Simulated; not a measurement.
# KAuF6, a composed functional: a self-consistent calculation at fixed positions

Program: an electronic-structure code (development build), plane waves with its own PAW datasets. The cell is strained, with displaced atoms. It was generated, and needn't be a real material.

## Input

Lengths are in Å, energies in eV and positions fractional. Keys for the starting density, mixing and convergence are left out.

```yaml
crystal:
  lattice:
    - [3.80252, 2.139373, 2.339285]
    - [-3.92766, 2.23328, 2.448302]
    - [0.018756, -4.376759, 2.397437]
  atoms:
    - { symbol: K, position: [0.493755, 0.494691, 0.485339] }
    - { symbol: Au, position: [0.99298, 0.019607, 0.997805] }
    - { symbol: F, position: [0.268927, 0.285055, 0.953575] }
    - { symbol: F, position: [0.944655, 0.277394, 0.291375] }
    - { symbol: F, position: [0.292596, 0.958205, 0.248478] }
    - { symbol: F, position: [0.052834, 0.728659, 0.732272] }
    - { symbol: F, position: [0.717298, 0.725546, 0.040134] }
    - { symbol: F, position: [0.723173, 0.052685, 0.718592] }
kpoints:
  mp_grid: { grid: [4, 4, 4], shift: [0.0, 0.5, 0.5] }
magnetization:
  spin_polarized: false
scf:
  occupations: { method: fermi_dirac }
  lower_state_search: "off"
hamiltonian:
  pseudopotentials: { kind: paw }
  xc: { exchange: r2scan, correlation: pbesol }
basis:
  ecutwfc: 500
```

## Result

- Free energy: -19586.6657 eV per cell, -2448.3332 eV per atom (its zero depends on the PAW datasets)
- Energy extrapolated to zero smearing: -19586.6657 eV per cell
- Valence electrons: 70
- k-points at the start of the run: 32
- Spin: not polarised

Electrons near each atom are the smooth valence density's integral over a sphere (radii in Å: K 1.40, Au 1.40, F 0.96). The spheres may overlap, only waves up to 11 Å⁻¹ are summed, and the values aren't ionic charges.

| Atom | Electrons |
|---|---|
| K 1 | 7.82 |
| Au 2 | 19.02 |
| F 3 | 6.79 |
| F 4 | 6.73 |
| F 5 | 6.74 |
| F 6 | 6.70 |
| F 7 | 6.73 |
| F 8 | 6.78 |

Long-wave Fourier components of the smooth valence density, as the integral over the cell of the density times exp(-iG·r), in electrons:

| h k l | d, Å | Re | Im |
|---|---|---|---|
| 0 1 0 | 4.972 | 16.1 | -2.35 |
| 0 0 1 | 4.848 | 17.0 | -0.14 |
| 1 0 0 | 4.794 | 15.4 | 0.53 |
| 1 -1 0 | 3.863 | 19.7 | 3.11 |
| 0 1 -1 | 3.847 | 21.5 | -0.57 |
| 1 0 -1 | 3.767 | 20.0 | -2.33 |
| 0 1 1 | 3.188 | 9.69 | 0.53 |
| 1 1 0 | 3.148 | 9.39 | -0.76 |
| 1 0 1 | 3.137 | 9.20 | 0.75 |
| 1 -1 -1 | 3.023 | 18.1 | 0.76 |
| 1 -1 1 | 3.019 | 17.9 | 1.28 |
| 1 1 -1 | 2.982 | 17.8 | -2.23 |
| 0 2 0 | 2.486 | 2.96 | -1.65 |
| 0 0 2 | 2.424 | 3.24 | 0.70 |

This state isn't known to be the ground state.
